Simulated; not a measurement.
# Se4Cl4Hg6, a composed functional: a self-consistent calculation at fixed positions

Program: an electronic-structure code (development build), plane waves with its own PAW datasets. The cell is strained, with displaced atoms. It was generated, and needn't be a real material.

## Input

Lengths are in Å, energies in eV and positions fractional. Keys for the starting density, mixing and convergence are left out.

```yaml
crystal:
  lattice:
    - [-4.610335, 4.668933, 4.777811]
    - [4.528199, -4.529037, 4.555779]
    - [4.468853, 4.387555, -4.637915]
  atoms:
    - { symbol: Se, position: [0.561712, 0.536499, 0.561963] }
    - { symbol: Se, position: [0.478626, 0.966709, 0.935992] }
    - { symbol: Se, position: [0.943687, 0.527601, 0.009438] }
    - { symbol: Se, position: [0.995937, 0.953116, 0.517136] }
    - { symbol: Cl, position: [0.030529, 0.058496, 0.009332] }
    - { symbol: Cl, position: [0.479448, 0.95913, 0.479616] }
    - { symbol: Cl, position: [0.489606, 0.507631, 0.00662] }
    - { symbol: Cl, position: [0.022605, 0.513678, 0.520972] }
    - { symbol: Hg, position: [0.223384, 0.523747, 0.277139] }
    - { symbol: Hg, position: [0.714484, 0.966743, 0.184868] }
    - { symbol: Hg, position: [0.284106, 0.258786, 0.547578] }
    - { symbol: Hg, position: [0.170067, 0.744511, 0.937131] }
    - { symbol: Hg, position: [0.532568, 0.285774, 0.211472] }
    - { symbol: Hg, position: [0.938578, 0.211161, 0.76581] }
kpoints:
  mp_grid: { grid: [3, 3, 3], shift: [0.5, 0.5, 0.5] }
magnetization:
  spin_polarized: false
scf:
  occupations: { method: fermi_dirac }
  lower_state_search: "off"
hamiltonian:
  pseudopotentials: { kind: paw }
  xc: { exchange: rpw86, correlation: lyp }
basis:
  ecutwfc: 420
```

## Result

- Free energy: -109679.3903 eV per cell, -7834.2422 eV per atom (its zero depends on the PAW datasets)
- Energy extrapolated to zero smearing: -109679.3903 eV per cell
- Valence electrons: 212
- k-points at the start of the run: 14
- Spin: not polarised

Electrons near each atom are the smooth valence density's integral over a sphere (radii in Å: Se 1.40, Cl 1.28, Hg 1.40). The spheres may overlap, only waves up to 11 Å⁻¹ are summed, and the values aren't ionic charges.

| Atom | Electrons |
|---|---|
| Se 1 | 14.90 |
| Se 2 | 15.35 |
| Se 3 | 15.06 |
| Se 4 | 14.86 |
| Cl 5 | 6.21 |
| Cl 6 | 6.17 |
| Cl 7 | 6.18 |
| Cl 8 | 6.19 |
| Hg 9 | 18.50 |
| Hg 10 | 18.68 |
| Hg 11 | 18.51 |
| Hg 12 | 18.60 |
| Hg 13 | 18.55 |
| Hg 14 | 18.58 |

Long-wave Fourier components of the smooth valence density, as its integral over the cell times exp(-iG·r), in electrons:

| h k l | d, Å | Re | Im |
|---|---|---|---|
| 1 0 0 | 6.596 | 3.00 | -17.2 |
| 1 0 -1 | 6.531 | -0.21 | -16.2 |
| 1 -1 0 | 6.480 | -5.02 | 14.2 |
| 0 1 0 | 6.420 | -2.36 | -15.0 |
| 0 1 -1 | 6.401 | 5.42 | 12.7 |
| 0 0 1 | 6.283 | 9.33 | -9.95 |
| 1 1 -1 | 4.665 | -55.4 | -7.61 |
| 1 -1 1 | 4.525 | -52.7 | 0.55 |
| 1 -1 -1 | 4.496 | -57.3 | -5.44 |
| 2 0 -1 | 3.848 | 27.6 | -26.7 |
| 2 -1 0 | 3.798 | -17.2 | 19.7 |
| 2 -1 -1 | 3.777 | -15.2 | 23.8 |
| 1 1 0 | 3.761 | 4.45 | 27.9 |
| 1 1 -2 | 3.729 | -22.6 | -26.5 |

This state isn't known to be the ground state.
